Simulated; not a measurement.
# Rb4S4Mn2, r2SCAN +U: a self-consistent calculation at fixed positions

Program: an electronic-structure code (development build), plane waves with its own PAW datasets. The cell is a known structure type with other elements put in, then strained and with its atoms displaced. It was generated, and needn't be a real material.

## Input

Lengths are in Å, energies in eV and positions fractional. Keys for the starting density, mixing and convergence are left out.

```yaml
crystal:
  lattice:
    - [-0.010943, 0.008518, 6.403503]
    - [7.147593, 0.035386, -0.012238]
    - [3.612264, 6.638979, -3.198987]
  atoms:
    - { symbol: Rb, position: [0.123993, 0.180995, 0.283174], spin: 0.0 }
    - { symbol: Rb, position: [0.871341, 0.812838, 0.71608], spin: 0.0 }
    - { symbol: Rb, position: [0.356912, 0.457927, 0.709478], spin: 0.0 }
    - { symbol: Rb, position: [0.634173, 0.536191, 0.321536], spin: 0.0 }
    - { symbol: S, position: [0.869868, 0.278606, 0.75877], spin: 0.0 }
    - { symbol: S, position: [0.12767, 0.721415, 0.208795], spin: 0.0 }
    - { symbol: S, position: [0.624255, 0.031823, 0.224447], spin: 0.0 }
    - { symbol: S, position: [0.441043, 0.901007, 0.824456], spin: 0.0 }
    - { symbol: Mn, position: [0.239934, 0.037882, 0.957798], spin: 4.5 }
    - { symbol: Mn, position: [0.735405, 0.98946, 0.993025], spin: -4.5 }
kpoints:
  mp_grid: { grid: [3, 3, 3], shift: [0.5, 0.5, 0.0] }
magnetization:
  spin_polarized: true
scf:
  occupations: { method: fermi_dirac, width: 0.1093 }
  lower_state_search: "off"
hamiltonian:
  pseudopotentials: { kind: paw }
  xc: r2scan
  hubbard:
    projectors: all-electron-ortho-atomic
    sites: [{ species: Mn, l: d, u_eff: 5.98 }]
basis:
  ecutwfc: 500
```

## Result

- Free energy: -24553.0218 eV per cell, -2455.3022 eV per atom (its zero depends on the PAW datasets)
- Energy extrapolated to zero smearing: -24553.0218 eV per cell
- Valence electrons: 90
- k-points at the start of the run: 14
- Spin: collinear
- Total spin moment of the cell: about 0.0 μB

Electrons near each atom are the smooth valence density's integral over a sphere (radii in Å: Rb 1.40, S 1.32, Mn 1.40). The spheres may overlap, only waves up to 11 Å⁻¹ are summed, and the values aren't ionic charges. The spin moments are the program's own, from other spheres that don't overlap.

| Atom | Electrons | Spin moment, μB |
|---|---|---|
| Rb 1 | 7.46 | 0.00 |
| Rb 2 | 7.47 | 0.00 |
| Rb 3 | 7.48 | 0.01 |
| Rb 4 | 7.51 | 0.00 |
| S 5 | 5.42 | -0.01 |
| S 6 | 5.33 | 0.00 |
| S 7 | 5.39 | -0.01 |
| S 8 | 5.54 | 0.00 |
| Mn 9 | 13.98 | 4.40 |
| Mn 10 | 14.25 | -4.13 |

Long-wave Fourier components of the smooth valence density, as its integral over the cell times exp(-iG·r), in electrons:

| h k l | d, Å | Re | Im |
|---|---|---|---|
| 0 0 1 | 6.625 | 23.4 | 4.15 |
| 0 1 1 | 6.317 | 29.6 | 1.89 |
| 0 1 0 | 6.265 | 25.8 | -0.35 |
| 1 0 0 | 5.772 | -0.92 | 1.70 |
| 1 0 -1 | 5.759 | -2.00 | -0.92 |
| 1 -1 -1 | 4.777 | -3.09 | 1.18 |
| 1 1 0 | 4.761 | -2.93 | 0.17 |
| 1 -1 -2 | 3.884 | -7.54 | -3.89 |
| 1 1 1 | 3.882 | -9.49 | 0.06 |
| 1 -1 0 | 3.867 | 8.61 | 3.55 |
| 1 1 -1 | 3.851 | -0.91 | 1.88 |
| 0 1 2 | 3.774 | 24.7 | 5.42 |
| 0 1 -1 | 3.741 | 28.3 | -2.55 |
| 1 0 1 | 3.640 | 0.48 | -1.41 |

This state isn't known to be the ground state.
